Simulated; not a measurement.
# NC4H7, PBE: a self-consistent calculation at fixed positions

Program: an electronic-structure code (development build), plane waves with its own PAW datasets. The system is an isolated atom, molecule or cluster in a periodic box.

## Input

Lengths are in Å, energies in eV and positions fractional. Keys for the starting density, mixing and convergence are left out.

```yaml
crystal:
  lattice:
    - [10.997625, 0.0, 0.0]
    - [0.0, 11.263018, 0.0]
    - [0.0, 0.0, 9.764331]
  atoms:
    - { symbol: "N", position: [0.366279551, 0.446985927, 0.512314788] }
    - { symbol: C, position: [0.380627221, 0.57406699, 0.469495408] }
    - { symbol: C, position: [0.515566293, 0.596453917, 0.450022022] }
    - { symbol: C, position: [0.580578075, 0.497988522, 0.477374902] }
    - { symbol: C, position: [0.492024285, 0.396411452, 0.523208427] }
    - { symbol: H, position: [0.32925253, 0.401475427, 0.436881481] }
    - { symbol: H, position: [0.332820163, 0.589118093, 0.370839115] }
    - { symbol: H, position: [0.346475568, 0.629993398, 0.544724445] }
    - { symbol: H, position: [0.555936676, 0.678505741, 0.415566822] }
    - { symbol: H, position: [0.67074747, 0.489373332, 0.471711564] }
    - { symbol: H, position: [0.501403636, 0.321494259, 0.456168033] }
    - { symbol: H, position: [0.514060758, 0.373816264, 0.629160885] }
kpoints:
  mp_grid: { grid: [1, 1, 1], shift: [0.0, 0.0, 0.0] }
magnetization:
  spin_polarized: false
scf:
  occupations: { method: fixed }
  lower_state_search: "off"
hamiltonian:
  pseudopotentials: { kind: paw }
  xc: pbe
basis:
  ecutwfc: 420
```

## Result

- Free energy: -1498.6378 eV per cell, -124.8865 eV per atom (its zero depends on the PAW datasets)
- Valence electrons: 28
- k-points at the start of the run: 1
- Spin: not polarised

Electrons near each atom are the smooth valence density's integral over a sphere (radii in Å: N 1.02, C 1.06, H 0.66). The spheres may overlap, only waves up to 11 Å⁻¹ are summed, and the values aren't ionic charges.

| Atom | Electrons |
|---|---|
| N 1 | 5.44 |
| C 2 | 4.72 |
| C 3 | 4.61 |
| C 4 | 4.64 |
| C 5 | 4.64 |
| H 6 | 1.04 |
| H 7 | 0.86 |
| H 8 | 0.95 |
| H 9 | 0.88 |
| H 10 | 0.99 |
| H 11 | 0.91 |
| H 12 | 0.88 |

Long-wave Fourier components of the smooth valence density, as its integral over the cell times exp(-iG·r), in electrons:

| h k l | d, Å | Re | Im |
|---|---|---|---|
| 0 1 0 | 11.263 | -22.9 | -0.15 |
| 1 0 0 | 10.998 | -21.8 | -5.42 |
| 0 0 1 | 9.764 | -25.4 | -2.37 |
| 1 1 0 | 7.869 | 17.6 | 4.87 |
| 1 -1 0 | 7.869 | 17.6 | 4.18 |
| 0 1 1 | 7.378 | 23.0 | 2.17 |
| 0 1 -1 | 7.378 | 18.9 | -1.62 |
| 1 0 1 | 7.302 | 19.7 | 6.66 |
| 1 0 -1 | 7.302 | 20.0 | 3.20 |
| 1 1 1 | 6.127 | -17.7 | -6.00 |
| 1 1 -1 | 6.127 | -14.3 | -3.00 |
| 1 -1 1 | 6.127 | -14.3 | -4.92 |
| 1 -1 -1 | 6.127 | -18.1 | -2.51 |
| 0 2 0 | 5.631 | 11.6 | 0.32 |

This state isn't known to be the ground state.
